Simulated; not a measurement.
# O12Ba4Co4, PBE: a self-consistent calculation at fixed positions

Program: an electronic-structure code (development build), plane waves with its own PAW datasets. The cell matches entry 4124649 of the Crystallography Open Database, at 1.014 times its volume per atom.

## Input

Lengths are in Å, energies in eV and positions fractional. Keys for the starting density, mixing and convergence are left out.

```yaml
crystal:
  lattice:
    - [5.61507912, 0.0, 0.0]
    - [-2.80753956, 4.86279915, 0.0]
    - [0.0, 0.0, 9.68324915]
  atoms:
    - { symbol: O, position: [0.83333, 0.66666, 0.125], spin: 0.0 }
    - { symbol: O, position: [0.83333, 0.66666, 0.625], spin: 0.0 }
    - { symbol: O, position: [0.16667, 0.83333, 0.375], spin: 0.0 }
    - { symbol: O, position: [0.16667, 0.83333, 0.875], spin: 0.0 }
    - { symbol: O, position: [0.33334, 0.16667, 0.125], spin: 0.0 }
    - { symbol: O, position: [0.33334, 0.16667, 0.625], spin: 0.0 }
    - { symbol: O, position: [0.16667, 0.33334, 0.375], spin: 0.0 }
    - { symbol: O, position: [0.16667, 0.33334, 0.875], spin: 0.0 }
    - { symbol: O, position: [0.83333, 0.16667, 0.125], spin: 0.0 }
    - { symbol: O, position: [0.83333, 0.16667, 0.625], spin: 0.0 }
    - { symbol: O, position: [0.66666, 0.83333, 0.375], spin: 0.0 }
    - { symbol: O, position: [0.66666, 0.83333, 0.875], spin: 0.0 }
    - { symbol: Ba, position: [0.3333, 0.6667, 0.125], spin: 0.0 }
    - { symbol: Ba, position: [0.3333, 0.6667, 0.625], spin: 0.0 }
    - { symbol: Ba, position: [0.6666, 0.3333, 0.375], spin: 0.0 }
    - { symbol: Ba, position: [0.6666, 0.3333, 0.875], spin: 0.0 }
    - { symbol: Co, position: [0.0, 0.0, 0.0], spin: 3.0 }
    - { symbol: Co, position: [0.0, 0.0, 0.5], spin: 3.0 }
    - { symbol: Co, position: [0.0, 0.0, 0.25], spin: -3.0 }
    - { symbol: Co, position: [0.0, 0.0, 0.75], spin: -3.0 }
kpoints:
  mp_grid: { grid: [4, 4, 2], shift: [0.0, 0.0, 0.0] }
magnetization:
  spin_polarized: true
scf:
  occupations: { method: fermi_dirac }
hamiltonian:
  pseudopotentials: { kind: paw }
  xc: pbe
basis:
  ecutwfc: 420
```

## Result

- Free energy: -51115.7267 eV per cell, -2555.7863 eV per atom (its zero depends on the PAW datasets)
- Energy extrapolated to zero smearing: -51115.5621 eV per cell
- Valence electrons: 180
- k-points at the start of the run: 14
- Spin: collinear
- Total spin moment of the cell: about -3.9 μB

Electrons near each atom are the smooth valence density's integral over a sphere (radii in Å: O 0.95, Ba 1.40, Co 1.39). The spheres may overlap, only waves up to 11 Å⁻¹ are summed, and the values aren't ionic charges. The spin moments are the program's own, from other spheres that don't overlap.

| Atom | Electrons | Spin moment, μB |
|---|---|---|
| O 1 | 5.54 | -0.05 |
| O 2 | 5.54 | -0.05 |
| O 3 | 5.54 | -0.05 |
| O 4 | 5.54 | -0.05 |
| O 5 | 5.54 | -0.05 |
| O 6 | 5.54 | -0.05 |
| O 7 | 5.54 | -0.05 |
| O 8 | 5.54 | -0.05 |
| O 9 | 5.54 | -0.05 |
| O 10 | 5.54 | -0.05 |
| O 11 | 5.54 | -0.05 |
| O 12 | 5.54 | -0.05 |
| Ba 13 | 7.35 | -0.01 |
| Ba 14 | 7.35 | -0.01 |
| Ba 15 | 7.35 | -0.01 |
| Ba 16 | 7.35 | -0.01 |
| Co 17 | 17.16 | -0.77 |
| Co 18 | 17.16 | -0.77 |
| Co 19 | 17.16 | -0.77 |
| Co 20 | 17.16 | -0.77 |

Long-wave Fourier components of the smooth valence density, as its integral over the cell times exp(-iG·r), in electrons:

| h k l | d, Å | Re | Im |
|---|---|---|---|
| 1 0 0 | 4.863 | 57.2 | 0.00 |
| 1 -1 0 | 4.863 | 57.2 | 0.00 |
| 0 1 0 | 4.863 | 57.2 | 0.00 |
| 1 0 2 | 3.431 | 1.72 | 0.00 |
| 1 0 -2 | 3.431 | -1.72 | 0.00 |
| 1 -1 2 | 3.431 | -1.72 | 0.00 |
| 1 -1 -2 | 3.431 | 1.72 | 0.00 |
| 0 1 2 | 3.431 | -1.72 | 0.00 |
| 0 1 -2 | 3.431 | 1.72 | 0.00 |
| 2 -1 0 | 2.808 | 42.8 | 0.01 |
| 1 1 0 | 2.808 | 42.8 | 0.00 |
| 1 -2 0 | 2.808 | 42.8 | 0.00 |
| 2 0 0 | 2.431 | 17.3 | 0.00 |
| 2 -2 0 | 2.431 | 17.3 | 0.00 |

This state isn't known to be the ground state.
